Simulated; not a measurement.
# Zr2Br4Se4, r2SCAN with spin-orbit coupling: a self-consistent calculation at fixed positions

Program: an electronic-structure code (development build), plane waves with its own PAW datasets. The cell is a known structure type with other elements put in, then strained and with its atoms displaced. It was generated, and needn't be a real material.

## Input

Lengths are in Å, energies in eV and positions fractional. Keys for the starting density, mixing and convergence are left out.

```yaml
crystal:
  lattice:
    - [6.399714, -0.181087, -0.28279]
    - [3.358559, -5.612816, -0.020735]
    - [2.80816, 0.064329, -6.889228]
  atoms:
    - { symbol: Zr, position: [0.110547, 0.747781, 0.006121] }
    - { symbol: Zr, position: [0.863764, 0.254891, 0.013852] }
    - { symbol: Br, position: [0.008264, 0.578874, 0.749744] }
    - { symbol: Br, position: [0.4256, 0.560817, 0.223773] }
    - { symbol: Br, position: [0.018595, 0.393912, 0.246215] }
    - { symbol: Br, position: [0.585144, 0.404437, 0.745054] }
    - { symbol: Se, position: [0.865995, 0.002242, 0.316288] }
    - { symbol: Se, position: [0.139548, 0.009667, 0.671403] }
    - { symbol: Se, position: [0.589166, 0.034505, 0.139365] }
    - { symbol: Se, position: [0.352081, 0.986504, 0.87782] }
kpoints:
  mp_grid: { grid: [4, 3, 3], shift: [0.0, 0.5, 0.0] }
magnetization:
  noncollinear: true
  spin_orbit: true
scf:
  occupations: { method: fermi_dirac, width: 0.0684 }
hamiltonian:
  pseudopotentials: { kind: paw_fr }
  xc: r2scan
basis:
  ecutwfc: 500
```

## Result

- Free energy: -41445.6666 eV per cell, -4144.5667 eV per atom (its zero depends on the PAW datasets)
- Energy extrapolated to zero smearing: -41445.6638 eV per cell
- Valence electrons: 116
- k-points at the start of the run: 19
- Spin: spinor wavefunctions, with every site's spin moment under 0.01 μB

Electrons near each atom are the smooth valence density's integral over a sphere (radii in Å: Zr 1.40, Br 1.40, Se 1.40). The spheres may overlap, only waves up to 11 Å⁻¹ are summed, and the values aren't ionic charges.

| Atom | Electrons |
|---|---|
| Zr 1 | 10.24 |
| Zr 2 | 10.42 |
| Br 3 | 6.14 |
| Br 4 | 6.32 |
| Br 5 | 6.19 |
| Br 6 | 6.16 |
| Se 7 | 15.19 |
| Se 8 | 15.10 |
| Se 9 | 15.10 |
| Se 10 | 15.28 |

Long-wave Fourier components of the smooth valence density, as its integral over the cell times exp(-iG·r), in electrons:

| h k l | d, Å | Re | Im |
|---|---|---|---|
| 0 0 1 | 6.753 | 28.1 | -2.65 |
| 0 1 0 | 5.511 | 36.8 | -4.66 |
| 1 1 0 | 5.294 | 14.4 | -1.33 |
| 1 1 1 | 5.167 | 22.9 | 0.23 |
| 1 0 1 | 5.040 | 18.2 | 0.14 |
| 1 0 0 | 4.997 | 12.0 | -3.44 |
| 0 1 -1 | 4.369 | 8.79 | 0.99 |
| 0 1 1 | 4.178 | 1.74 | -1.51 |
| 1 1 -1 | 3.586 | -32.6 | -0.64 |
| 1 0 2 | 3.480 | 2.44 | 0.75 |
| 1 1 2 | 3.469 | 4.02 | -2.65 |
| 1 0 -1 | 3.438 | -32.8 | -3.32 |
| 0 0 2 | 3.377 | -16.6 | -4.13 |
| 1 2 0 | 3.208 | -9.48 | -3.29 |

This state isn't known to be the ground state.
